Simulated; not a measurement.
# S4Cs2Fe2, r2SCAN +U: a self-consistent calculation at fixed positions

Program: an electronic-structure code (development build), plane waves with its own PAW datasets. The cell matches entry 1534325 of the Crystallography Open Database, at 1.046 times its volume per atom.

## Input

Lengths are in Å, energies in eV and positions fractional. Keys for the starting density, mixing and convergence are left out.

```yaml
crystal:
  lattice:
    - [-3.61830669, 6.04911861, 2.75052205]
    - [3.61830669, -6.04911861, 2.75052205]
    - [3.61830669, 6.04911861, -2.75052205]
  atoms:
    - { symbol: S, position: [0.0, 0.244, 0.244] }
    - { symbol: S, position: [0.0, 0.756, 0.756] }
    - { symbol: Cs, position: [0.329, 0.0, 0.329] }
    - { symbol: Cs, position: [0.671, 0.0, 0.671] }
    - { symbol: Fe, position: [0.242, 0.242, 0.0] }
    - { symbol: Fe, position: [0.758, 0.758, 0.0] }
    - { symbol: S, position: [0.651, 0.5, 0.151] }
    - { symbol: S, position: [0.349, 0.5, 0.849] }
kpoints:
  mp_grid: { grid: [4, 4, 3], shift: [0.0, 0.5, 0.5] }
magnetization:
  spin_polarized: true
scf:
  occupations: { method: methfessel_paxton, width: 0.0232 }
hamiltonian:
  pseudopotentials: { kind: paw }
  xc: r2scan
  hubbard: { projectors: atomic, sites: [{ species: Fe, l: d, u_eff: 5.57 }] }
basis:
  ecutwfc: 500
```

## Result

- Free energy: -23969.5717 eV per cell, -2996.1965 eV per atom (its zero depends on the PAW datasets)
- Energy extrapolated to zero smearing: -23969.5717 eV per cell
- Valence electrons: 74
- k-points at the start of the run: 24 (the crystal's symmetry wasn't imposed)
- Spin: collinear
- Total spin moment of the cell: about 0.0 μB

Electrons near each atom are the smooth valence density's integral over a sphere (radii in Å: S 1.32, Cs 1.40, Fe 1.40). The spheres may overlap, only waves up to 11 Å⁻¹ are summed, and the values aren't ionic charges. The spin moments are the program's own, from other spheres that don't overlap.

| Atom | Electrons | Spin moment, μB |
|---|---|---|
| S 1 | 5.44 | 0.00 |
| S 2 | 5.44 | 0.00 |
| Cs 3 | 6.68 | 0.00 |
| Cs 4 | 6.68 | 0.00 |
| Fe 5 | 15.66 | 3.59 |
| Fe 6 | 15.66 | -3.59 |
| S 7 | 5.40 | 0.00 |
| S 8 | 5.40 | 0.00 |

Long-wave Fourier components of the smooth valence density, as its integral over the cell times exp(-iG·r), in electrons:

| h k l | d, Å | Re | Im |
|---|---|---|---|
| 0 0 1 | 6.210 | 28.9 | 0.00 |
| 1 -1 0 | 6.210 | 28.9 | 0.00 |
| 1 -1 1 | 6.049 | 28.3 | 0.00 |
| 0 1 -1 | 5.008 | -0.29 | 0.00 |
| 1 0 0 | 5.008 | -0.29 | 0.00 |
| 0 1 0 | 4.379 | 3.48 | 0.00 |
| 1 0 -1 | 4.379 | 3.48 | 0.00 |
| 1 -1 -1 | 3.618 | 32.6 | 0.00 |
| 0 1 -2 | 3.547 | -0.65 | 0.00 |
| 1 0 1 | 3.547 | -0.65 | 0.00 |
| 1 -2 1 | 3.547 | -0.65 | 0.00 |
| 2 -1 0 | 3.547 | -0.65 | 0.00 |
| 1 -1 2 | 3.523 | 26.0 | 0.00 |
| 2 -2 1 | 3.523 | 26.0 | 0.00 |

This state isn't known to be the ground state.
